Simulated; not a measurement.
# BaMg2Li2SiB, a composed functional: a self-consistent calculation at fixed positions

Program: an electronic-structure code (development build), plane waves with its own PAW datasets. The cell is a crystal's, with a point defect. It was generated, and needn't be a real material.

## Input

Lengths are in Å, energies in eV and positions fractional. Keys for the starting density, mixing and convergence are left out.

```yaml
crystal:
  lattice:
    - [2.294322, 3.929927, 0.010868]
    - [-2.260766, 3.910553, 0.011471]
    - [-2.273095, 1.321521, 8.561319]
  atoms:
    - { symbol: Ba, position: [0.97238, 0.013123, 0.01257] }
    - { symbol: Mg, position: [0.863789, 0.271336, 0.572013] }
    - { symbol: Mg, position: [0.109925, 0.707995, 0.429129] }
    - { symbol: Li, position: [0.476441, 0.156602, 0.271686] }
    - { symbol: Li, position: [0.550619, 0.862779, 0.706684] }
    - { symbol: Si, position: [0.774618, 0.460335, 0.280494] }
    - { symbol: B, position: [0.24928, 0.484392, 0.710845] }
kpoints:
  mp_grid: { grid: [3, 3, 1], shift: [0, 0, 0] }
magnetization:
  spin_polarized: false
scf:
  occupations: { method: fermi_dirac, width: 0.0229 }
hamiltonian:
  pseudopotentials: { kind: paw }
  xc: { preset: r2scan0, exx: 0.352 }
basis:
  ecutwfc: 500
```

## Result

The hybrid ran on the mesh above. Its free energy and density were then corrected to a 5×5×2 mesh, by adding the change that an r2SCAN run showed between the two meshes.

- Free energy: -11021.5332 eV per cell, -1574.5047 eV per atom (its zero depends on the PAW datasets)
- Valence electrons: 43
- k-points at the start of the run: 5
- Spin: not polarised

Electrons near each atom are the smooth valence density's integral over a sphere (radii in Å: Ba 1.40, Mg 1.40, Li 1.40, Si 1.40, B 1.15). The spheres may overlap, only waves up to 11 Å⁻¹ are summed, and the values aren't ionic charges.

| Atom | Electrons |
|---|---|
| Ba 1 | 7.33 |
| Mg 2 | 8.99 |
| Mg 3 | 9.01 |
| Li 4 | 2.86 |
| Li 5 | 2.64 |
| Si 6 | 3.31 |
| B 7 | 2.24 |

Long-wave Fourier components of the smooth valence density, as its integral over the cell times exp(-iG·r), in electrons:

| h k l | d, Å | Re | Im |
|---|---|---|---|
| 0 0 1 | 8.557 | -11.0 | -1.42 |
| 0 0 2 | 4.279 | 7.42 | -1.60 |
| 1 0 0 | 3.909 | 12.5 | 2.18 |
| 0 1 1 | 3.881 | 11.2 | -0.08 |
| 1 1 0 | 3.872 | 10.2 | 2.18 |
| 1 0 -1 | 3.775 | -2.71 | 0.84 |
| 1 1 1 | 3.755 | 2.35 | -0.96 |
| 0 1 0 | 3.749 | 0.43 | -1.45 |
| 1 0 1 | 3.370 | -7.00 | -0.88 |
| 0 1 2 | 3.353 | -7.23 | -1.07 |
| 1 1 -1 | 3.337 | -7.17 | -0.61 |
| 1 0 -2 | 3.128 | 5.89 | 0.43 |
| 1 1 2 | 3.124 | 1.91 | -0.91 |
| 0 1 -1 | 3.113 | 3.25 | -0.31 |

This state isn't known to be the ground state.
